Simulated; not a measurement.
# Mg6Sb6Sr3, PBE: a self-consistent calculation at fixed positions

Program: an electronic-structure code (development build), plane waves with its own PAW datasets. The cell is a slab in vacuum. It was generated, and needn't be a real material.

## Input

Lengths are in Å, energies in eV and positions fractional. Keys for the starting density, mixing and convergence are left out.

```yaml
crystal:
  lattice:
    - [4.818119, 0.0, 0.0]
    - [0.119472, 7.956869, 0.0]
    - [0.0, 0.0, 22.508202]
  atoms:
    - { symbol: Mg, position: [0.248996, 0.630341, 0.030622] }
    - { symbol: Mg, position: [0.755225, 0.639867, 0.21818] }
    - { symbol: Mg, position: [0.272481, 0.644659, 0.403415] }
    - { symbol: Mg, position: [0.257518, 0.373795, 0.156605] }
    - { symbol: Mg, position: [0.781278, 0.388068, 0.339711] }
    - { symbol: Mg, position: [0.279996, 0.392259, 0.521851] }
    - { symbol: Sb, position: [0.249946, 0.263963, 0.027844] }
    - { symbol: Sb, position: [0.786283, 0.273285, 0.216881] }
    - { symbol: Sb, position: [0.285132, 0.281526, 0.400851] }
    - { symbol: Sb, position: [0.258969, 0.750238, 0.152953] }
    - { symbol: Sb, position: [0.784388, 0.755182, 0.338009] }
    - { symbol: Sb, position: [0.283408, 0.779777, 0.526392] }
    - { symbol: Sr, position: [0.75848, 0.998347, 0.09231] }
    - { symbol: Sr, position: [0.288213, 0.008618, 0.279168] }
    - { symbol: Sr, position: [0.782936, 0.03392, 0.463634] }
kpoints:
  mp_grid: { grid: [4, 3, 1], shift: [0.0, 0.0, 0.0] }
magnetization:
  spin_polarized: false
scf:
  occupations: { method: fermi_dirac }
  lower_state_search: "off"
hamiltonian:
  pseudopotentials: { kind: paw }
  xc: pbe
basis:
  ecutwfc: 420
```

## Result

- Free energy: -61088.2358 eV per cell, -4072.5491 eV per atom (its zero depends on the PAW datasets)
- Energy extrapolated to zero smearing: -61088.1405 eV per cell
- Valence electrons: 180
- k-points at the start of the run: 7
- Spin: not polarised

Electrons near each atom are the smooth valence density's integral over a sphere (radii in Å: Mg 1.40, Sb 1.40, Sr 1.40). The spheres may overlap, only waves up to 11 Å⁻¹ are summed, and the values aren't ionic charges.

| Atom | Electrons |
|---|---|
| Mg 1 | 8.72 |
| Mg 2 | 8.84 |
| Mg 3 | 8.83 |
| Mg 4 | 8.84 |
| Mg 5 | 8.85 |
| Mg 6 | 8.70 |
| Sb 7 | 13.01 |
| Sb 8 | 13.22 |
| Sb 9 | 13.23 |
| Sb 10 | 13.20 |
| Sb 11 | 13.22 |
| Sb 12 | 13.01 |
| Sr 13 | 7.95 |
| Sr 14 | 7.97 |
| Sr 15 | 7.96 |

Long-wave Fourier components of the smooth valence density, as its integral over the cell times exp(-iG·r), in electrons:

| h k l | d, Å | Re | Im |
|---|---|---|---|
| 0 0 1 | 22.508 | -17.5 | -97.8 |
| 0 0 2 | 11.254 | 15.2 | -4.64 |
| 0 1 0 | 7.957 | -16.1 | 0.85 |
| 0 0 3 | 7.503 | -10.9 | -19.0 |
| 0 1 1 | 7.502 | -1.11 | 0.33 |
| 0 1 -1 | 7.502 | 0.90 | -18.7 |
| 0 1 2 | 6.497 | 5.76 | -3.99 |
| 0 1 -2 | 6.497 | -3.72 | -0.27 |
| 0 0 4 | 5.627 | 7.25 | -4.49 |
| 0 1 3 | 5.459 | -8.13 | -8.16 |
| 0 1 -3 | 5.459 | 2.50 | -8.31 |
| 1 0 0 | 4.818 | -1.54 | -33.7 |
| 1 0 1 | 4.711 | 10.4 | -4.47 |
| 1 0 -1 | 4.711 | -2.06 | 1.42 |

This state isn't known to be the ground state.
